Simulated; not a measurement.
# Al4Se8Hg2, a composed functional: a self-consistent calculation at fixed positions

Program: an electronic-structure code (development build), plane waves with its own PAW datasets. The cell is a slab in vacuum. It was generated, and needn't be a real material.

## Input

Lengths are in Å, energies in eV and positions fractional. Keys for the starting density, mixing and convergence are left out.

```yaml
crystal:
  lattice:
    - [6.701984, 0.0, 0.0]
    - [-2.499437, -6.436367, 0.0]
    - [0.0, 0.0, 15.413686]
  atoms:
    - { symbol: Al, position: [0.086289, 0.571767, 0.193392] }
    - { symbol: Al, position: [0.557546, 0.038718, 0.452134] }
    - { symbol: Se, position: [0.26161, 0.499696, 0.060454] }
    - { symbol: Se, position: [0.7038, 0.927566, 0.325946] }
    - { symbol: Se, position: [0.72726, 0.444828, 0.204093] }
    - { symbol: Se, position: [0.197349, 0.902101, 0.458761] }
    - { symbol: Se, position: [0.736181, 0.987508, 0.059405] }
    - { symbol: Se, position: [0.230469, 0.447553, 0.326427] }
    - { symbol: Se, position: [0.242183, 0.971166, 0.203531] }
    - { symbol: Se, position: [0.690455, 0.399636, 0.448622] }
    - { symbol: Hg, position: [0.097511, 0.076042, 0.061861] }
    - { symbol: Hg, position: [0.584958, 0.547361, 0.324143] }
    - { symbol: Al, position: [0.620754, 0.597795, 0.062954] }
    - { symbol: Al, position: [0.082196, 0.061556, 0.319304] }
kpoints:
  mp_grid: { grid: [3, 3, 1], shift: [0.5, 0.5, 0.0] }
magnetization:
  spin_polarized: false
scf:
  occupations: { method: fermi_dirac }
  lower_state_search: "off"
hamiltonian:
  pseudopotentials: { kind: paw }
  xc:
    exchange: { pbe: { weight: 1.0, kappa: 1.173, mu: 0.1297 } }
    correlation: pbesol
basis:
  ecutwfc: 420
```

## Result

- Free energy: -72904.0341 eV per cell, -5207.4310 eV per atom (its zero depends on the PAW datasets)
- Energy extrapolated to zero smearing: -72903.9788 eV per cell
- Valence electrons: 180
- k-points at the start of the run: 5
- Spin: not polarised

Electrons near each atom are the smooth valence density's integral over a sphere (radii in Å: Al 1.40, Se 1.40, Hg 1.40). The spheres may overlap, only waves up to 11 Å⁻¹ are summed, and the values aren't ionic charges.

| Atom | Electrons |
|---|---|
| Al 1 | 2.16 |
| Al 2 | 2.21 |
| Se 3 | 15.14 |
| Se 4 | 15.20 |
| Se 5 | 15.30 |
| Se 6 | 15.01 |
| Se 7 | 15.13 |
| Se 8 | 15.35 |
| Se 9 | 15.13 |
| Se 10 | 15.14 |
| Hg 11 | 18.73 |
| Hg 12 | 19.19 |
| Al 13 | 2.00 |
| Al 14 | 2.19 |

Long-wave Fourier components of the smooth valence density, as its integral over the cell times exp(-iG·r), in electrons:

| h k l | d, Å | Re | Im |
|---|---|---|---|
| 0 0 1 | 15.414 | 2.55 | -111 |
| 0 0 2 | 7.707 | 6.98 | 5.84 |
| 0 1 0 | 6.436 | -0.85 | -1.94 |
| 1 0 0 | 6.247 | -7.12 | -2.07 |
| 0 1 1 | 5.939 | 18.9 | 1.82 |
| 0 1 -1 | 5.939 | 16.8 | -17.7 |
| 1 0 1 | 5.790 | 22.3 | -0.98 |
| 1 0 -1 | 5.790 | 15.8 | -22.5 |
| 1 -1 0 | 5.612 | 27.5 | -5.58 |
| 1 -1 1 | 5.273 | 10.2 | 11.7 |
| 1 -1 -1 | 5.273 | 18.1 | 50.3 |
| 0 0 3 | 5.138 | 23.0 | -38.7 |
| 0 1 2 | 4.940 | 12.8 | -27.2 |
| 0 1 -2 | 4.940 | 29.3 | 15.0 |

This state isn't known to be the ground state.
